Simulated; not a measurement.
# Au2Rb2I6, PBE: a self-consistent calculation at fixed positions

Program: an electronic-structure code (development build), plane waves with its own PAW datasets. The cell is strained, with displaced atoms. It was generated, and needn't be a real material.

## Input

Lengths are in Å, energies in eV and positions fractional. Keys for the starting density, mixing and convergence are left out.

```yaml
crystal:
  lattice:
    - [3.467841, 3.860003, 5.931764]
    - [3.321462, -3.758226, 5.946996]
    - [8.598203, 0.161014, 0.106397]
  atoms:
    - { symbol: Au, position: [0.005698, 0.990485, 0.009199] }
    - { symbol: Au, position: [0.487573, 0.511276, 0.518038] }
    - { symbol: Rb, position: [0.752943, 0.723983, 0.773827] }
    - { symbol: Rb, position: [0.24544, 0.264562, 0.244361] }
    - { symbol: I, position: [0.270722, 0.790471, 0.181396] }
    - { symbol: I, position: [0.178588, 0.709581, 0.837143] }
    - { symbol: I, position: [0.72803, 0.222635, 0.809106] }
    - { symbol: I, position: [0.798833, 0.247897, 0.200038] }
    - { symbol: I, position: [0.747557, 0.710472, 0.346501] }
    - { symbol: I, position: [0.265226, 0.302687, 0.680584] }
kpoints:
  mp_grid: { grid: [3, 3, 3], shift: [0.5, 0.5, 0.0] }
magnetization:
  spin_polarized: false
scf:
  occupations: { method: fermi_dirac }
  lower_state_search: "off"
hamiltonian:
  pseudopotentials: { kind: paw }
  xc: pbe
basis:
  ecutwfc: 420
```

## Result

- Free energy: -77916.8208 eV per cell, -7791.6821 eV per atom (its zero depends on the PAW datasets)
- Energy extrapolated to zero smearing: -77916.8177 eV per cell
- Valence electrons: 158
- k-points at the start of the run: 14
- Spin: not polarised

Electrons near each atom are the smooth valence density's integral over a sphere (radii in Å: Au 1.40, Rb 1.40, I 1.40). The spheres may overlap, only waves up to 11 Å⁻¹ are summed, and the values aren't ionic charges.

| Atom | Electrons |
|---|---|
| Au 1 | 18.03 |
| Au 2 | 17.81 |
| Rb 3 | 7.44 |
| Rb 4 | 7.44 |
| I 5 | 15.14 |
| I 6 | 15.15 |
| I 7 | 15.07 |
| I 8 | 15.17 |
| I 9 | 15.10 |
| I 10 | 15.15 |

Long-wave Fourier components of the smooth valence density, as the integral over the cell of the density times exp(-iG·r), in electrons:

| h k l | d, Å | Re | Im |
|---|---|---|---|
| 0 0 1 | 7.409 | 11.0 | 1.05 |
| 1 1 1 | 6.485 | 4.99 | 0.17 |
| 0 1 0 | 6.410 | -7.71 | 1.75 |
| 1 0 0 | 6.383 | 5.66 | -1.03 |
| 1 1 0 | 5.897 | 44.3 | 6.37 |
| 1 0 1 | 5.781 | 45.8 | -6.92 |
| 0 1 1 | 5.573 | 47.2 | -6.97 |
| 0 1 -1 | 4.347 | 23.4 | 9.61 |
| 1 1 2 | 4.255 | 12.5 | -10.1 |
| 1 0 -1 | 4.241 | 23.7 | -1.01 |
| 2 1 1 | 3.939 | 12.4 | 7.12 |
| 1 2 1 | 3.884 | 15.2 | -3.32 |
| 1 -1 0 | 3.807 | 14.0 | 0.82 |
| 1 1 -1 | 3.775 | 50.7 | 4.26 |

This state isn't known to be the ground state.
